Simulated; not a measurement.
# NS2Cl6Sb, PBE: a self-consistent calculation at fixed positions

Program: an electronic-structure code (development build), plane waves with its own PAW datasets. The cell is strained, with displaced atoms. It was generated, and needn't be a real material.

## Input

Lengths are in Å, energies in eV and positions fractional. Keys for the starting density, mixing and convergence are left out.

```yaml
crystal:
  lattice:
    - [0.002395, -0.010569, 7.121305]
    - [4.646026, -3.993395, 3.568189]
    - [4.643203, 3.992896, -3.565039]
  atoms:
    - { symbol: "N", position: [0.985014, 0.500171, 0.501674] }
    - { symbol: S, position: [0.188189, 0.307096, 0.691939] }
    - { symbol: S, position: [0.798107, 0.704323, 0.314772] }
    - { symbol: Cl, position: [0.298163, 0.694724, 0.297589] }
    - { symbol: Cl, position: [0.690129, 0.296901, 0.700075] }
    - { symbol: Sb, position: [0.006154, 0.015956, 0.991182] }
    - { symbol: Cl, position: [0.23703, 0.181891, 0.188343] }
    - { symbol: Cl, position: [0.239437, 0.829587, 0.826635] }
    - { symbol: Cl, position: [0.752675, 0.186135, 0.186767] }
    - { symbol: Cl, position: [0.770719, 0.817726, 0.823223] }
kpoints:
  mp_grid: { grid: [4, 3, 3], shift: [0.0, 0.0, 0.0] }
magnetization:
  spin_polarized: false
scf:
  occupations: { method: fermi_dirac }
  lower_state_search: "off"
hamiltonian:
  pseudopotentials: { kind: paw }
  xc: pbe
total_charge: 1
basis:
  ecutwfc: 420
```

## Result

- Free energy: -15153.9475 eV per cell, -1515.3948 eV per atom (its zero depends on the PAW datasets)
- Energy extrapolated to zero smearing: -15153.8239 eV per cell
- Valence electrons: 73
- k-points at the start of the run: 19
- Spin: not polarised

Electrons near each atom are the smooth valence density's integral over a sphere (radii in Å: N 1.02, S 1.32, Cl 1.28, Sb 1.40). The spheres may overlap, only waves up to 11 Å⁻¹ are summed, and the values aren't ionic charges.

| Atom | Electrons |
|---|---|
| N 1 | 5.22 |
| S 2 | 5.63 |
| S 3 | 5.53 |
| Cl 4 | 6.06 |
| Cl 5 | 6.18 |
| Sb 6 | 13.24 |
| Cl 7 | 6.20 |
| Cl 8 | 6.21 |
| Cl 9 | 6.06 |
| Cl 10 | 6.09 |

Long-wave Fourier components of the smooth valence density, as its integral over the cell times exp(-iG·r), in electrons:

| h k l | d, Å | Re | Im |
|---|---|---|---|
| 0 1 0 | 6.052 | 11.4 | -1.47 |
| 0 0 1 | 6.051 | 10.9 | 0.39 |
| 1 1 0 | 5.654 | 10.9 | -1.48 |
| 1 0 -1 | 5.650 | 11.1 | -2.40 |
| 1 1 -1 | 5.320 | 17.6 | -1.90 |
| 1 0 0 | 5.304 | 17.2 | -0.05 |
| 0 1 1 | 4.645 | 20.3 | 0.18 |
| 0 1 -1 | 3.988 | 19.9 | -1.41 |
| 2 1 -1 | 3.561 | 10.8 | -0.65 |
| 1 2 0 | 3.500 | 11.8 | -2.58 |
| 1 0 -2 | 3.498 | 12.4 | -1.37 |
| 1 1 1 | 3.495 | 12.4 | -0.72 |
| 1 -1 -1 | 3.494 | 11.1 | -0.12 |
| 1 2 -1 | 3.262 | 3.68 | -3.93 |

This state isn't known to be the ground state.
